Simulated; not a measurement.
# Rb2Te6Pd, LDA with spin-orbit coupling: a self-consistent calculation at fixed positions

Program: an electronic-structure code (development build), plane waves with its own PAW datasets. The cell is a known structure type with other elements put in, then strained and with its atoms displaced. It was generated, and needn't be a real material.

## Input

Lengths are in Å, energies in eV and positions fractional. Keys for the starting density, mixing and convergence are left out.

```yaml
crystal:
  lattice:
    - [-0.044364, 5.310494, 5.295019]
    - [5.346241, -0.000373, 5.251028]
    - [5.437301, 5.357563, -0.091433]
  atoms:
    - { symbol: Rb, position: [0.244505, 0.270988, 0.262766] }
    - { symbol: Rb, position: [0.734756, 0.756918, 0.761879] }
    - { symbol: Te, position: [0.206846, 0.281332, 0.75755] }
    - { symbol: Te, position: [0.787968, 0.733454, 0.244945] }
    - { symbol: Te, position: [0.763895, 0.237703, 0.266982] }
    - { symbol: Te, position: [0.239544, 0.763169, 0.774068] }
    - { symbol: Te, position: [0.192621, 0.75343, 0.27167] }
    - { symbol: Te, position: [0.785014, 0.224448, 0.741611] }
    - { symbol: Pd, position: [0.988191, 0.972833, 0.012287] }
kpoints:
  mp_grid: { grid: [3, 3, 3], shift: [0.5, 0.0, 0.5] }
magnetization:
  noncollinear: true
  spin_orbit: true
scf:
  occupations: { method: fermi_dirac, width: 0.0473 }
hamiltonian:
  pseudopotentials: { kind: paw_fr }
  xc: lda
basis:
  ecutwfc: 420
```

## Result

- Free energy: -54169.4313 eV per cell, -6018.8257 eV per atom (its zero depends on the PAW datasets)
- Energy extrapolated to zero smearing: -54169.4021 eV per cell
- Valence electrons: 132
- k-points at the start of the run: 14
- Spin: spinor wavefunctions, with every site's spin moment under 0.01 μB

Electrons near each atom are the smooth valence density's integral over a sphere (radii in Å: Rb 1.40, Te 1.40, Pd 1.40). The spheres may overlap, only waves up to 11 Å⁻¹ are summed, and the values aren't ionic charges.

| Atom | Electrons |
|---|---|
| Rb 1 | 7.46 |
| Rb 2 | 7.46 |
| Te 3 | 13.96 |
| Te 4 | 14.16 |
| Te 5 | 13.96 |
| Te 6 | 14.09 |
| Te 7 | 14.07 |
| Te 8 | 14.03 |
| Pd 9 | 17.85 |

Long-wave Fourier components of the smooth valence density, as its integral over the cell times exp(-iG·r), in electrons:

| h k l | d, Å | Re | Im |
|---|---|---|---|
| 0 0 1 | 6.272 | 15.1 | -1.20 |
| 1 0 0 | 6.199 | 32.6 | 1.80 |
| 0 1 0 | 6.132 | 15.7 | 3.10 |
| 1 1 1 | 6.131 | 22.3 | 2.68 |
| 0 1 1 | 5.412 | 27.9 | 6.45 |
| 1 0 1 | 5.334 | 28.0 | -4.08 |
| 1 1 0 | 5.317 | 27.3 | 8.07 |
| 1 0 -1 | 3.842 | 0.95 | 2.75 |
| 1 1 2 | 3.815 | 2.35 | 3.06 |
| 1 -1 0 | 3.783 | 1.49 | 1.75 |
| 0 1 -1 | 3.782 | 1.39 | 4.37 |
| 2 1 1 | 3.749 | 3.97 | -3.47 |
| 1 2 1 | 3.746 | 0.86 | 11.3 |
| 0 1 2 | 3.288 | 9.49 | 0.50 |

This state isn't known to be the ground state.
